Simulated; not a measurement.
# O6W2, PBE: a self-consistent calculation at fixed positions

Program: an electronic-structure code (development build), plane waves with its own PAW datasets. The cell is strained, with displaced atoms. It was generated, and needn't be a real material.

## Input

Lengths are in Å, energies in eV and positions fractional. Keys for the starting density, mixing and convergence are left out.

```yaml
crystal:
  lattice:
    - [5.53507613, -0.00379391, -0.01499325]
    - [-0.00379391, 5.52154572, -0.07975556]
    - [-0.0101025, -0.05373958, 3.5312023]
  atoms:
    - { symbol: O, position: [0.25590187, 0.25793801, 0.4797703] }
    - { symbol: O, position: [0.7535335, 0.7623396, 0.54079099] }
    - { symbol: W, position: [0.2531778, 0.25163059, 0.93380519] }
    - { symbol: W, position: [0.75487981, 0.76032769, 0.06634314] }
    - { symbol: O, position: [0.00055806, 0.00540516, 0.01248738] }
    - { symbol: O, position: [0.49555991, 0.00130026, 0.9972247] }
    - { symbol: O, position: [0.4879899, 0.50427137, 0.01196942] }
    - { symbol: O, position: [0.9999448, 0.49800205, 0.01265773] }
kpoints:
  mp_grid: { grid: [3, 3, 5], shift: [0.5, 0.5, 0.0] }
magnetization:
  spin_polarized: false
scf:
  occupations: { method: gaussian, width: 0.1108 }
  lower_state_search: "off"
hamiltonian:
  pseudopotentials: { kind: paw }
  xc: pbe
basis:
  ecutwfc: 420
```

## Result

- Free energy: -24173.8979 eV per cell, -3021.7372 eV per atom (its zero depends on the PAW datasets)
- Energy extrapolated to zero smearing: -24173.8979 eV per cell
- Valence electrons: 64
- k-points at the start of the run: 23
- Spin: not polarised

Electrons near each atom are the smooth valence density's integral over a sphere (radii in Å: O 0.95, W 1.40). The spheres may overlap, only waves up to 11 Å⁻¹ are summed, and the values aren't ionic charges.

| Atom | Electrons |
|---|---|
| O 1 | 6.14 |
| O 2 | 6.07 |
| W 3 | 14.14 |
| W 4 | 13.78 |
| O 5 | 5.75 |
| O 6 | 5.74 |
| O 7 | 5.72 |
| O 8 | 5.71 |

Long-wave Fourier components of the smooth valence density, as its integral over the cell times exp(-iG·r), in electrons:

| h k l | d, Å | Re | Im |
|---|---|---|---|
| 1 0 0 | 5.535 | 0.04 | -0.60 |
| 0 1 0 | 5.520 | 0.72 | -0.19 |
| 1 -1 0 | 3.911 | 27.9 | 1.11 |
| 1 1 0 | 3.905 | -27.9 | 1.99 |
| 0 0 1 | 3.530 | 25.1 | -0.43 |
| 0 1 -1 | 3.015 | -3.84 | -0.36 |
| 1 0 -1 | 2.984 | -3.90 | 0.17 |
| 1 0 1 | 2.969 | 4.15 | -0.94 |
| 0 1 1 | 2.935 | 4.23 | 0.26 |
| 2 0 0 | 2.768 | -4.52 | 2.04 |
| 0 2 0 | 2.760 | -4.37 | 1.59 |
| 1 1 -1 | 2.652 | -3.24 | 0.82 |
| 1 -1 1 | 2.643 | 3.17 | 0.46 |
| 1 -1 -1 | 2.599 | 2.85 | 0.13 |

This state isn't known to be the ground state.
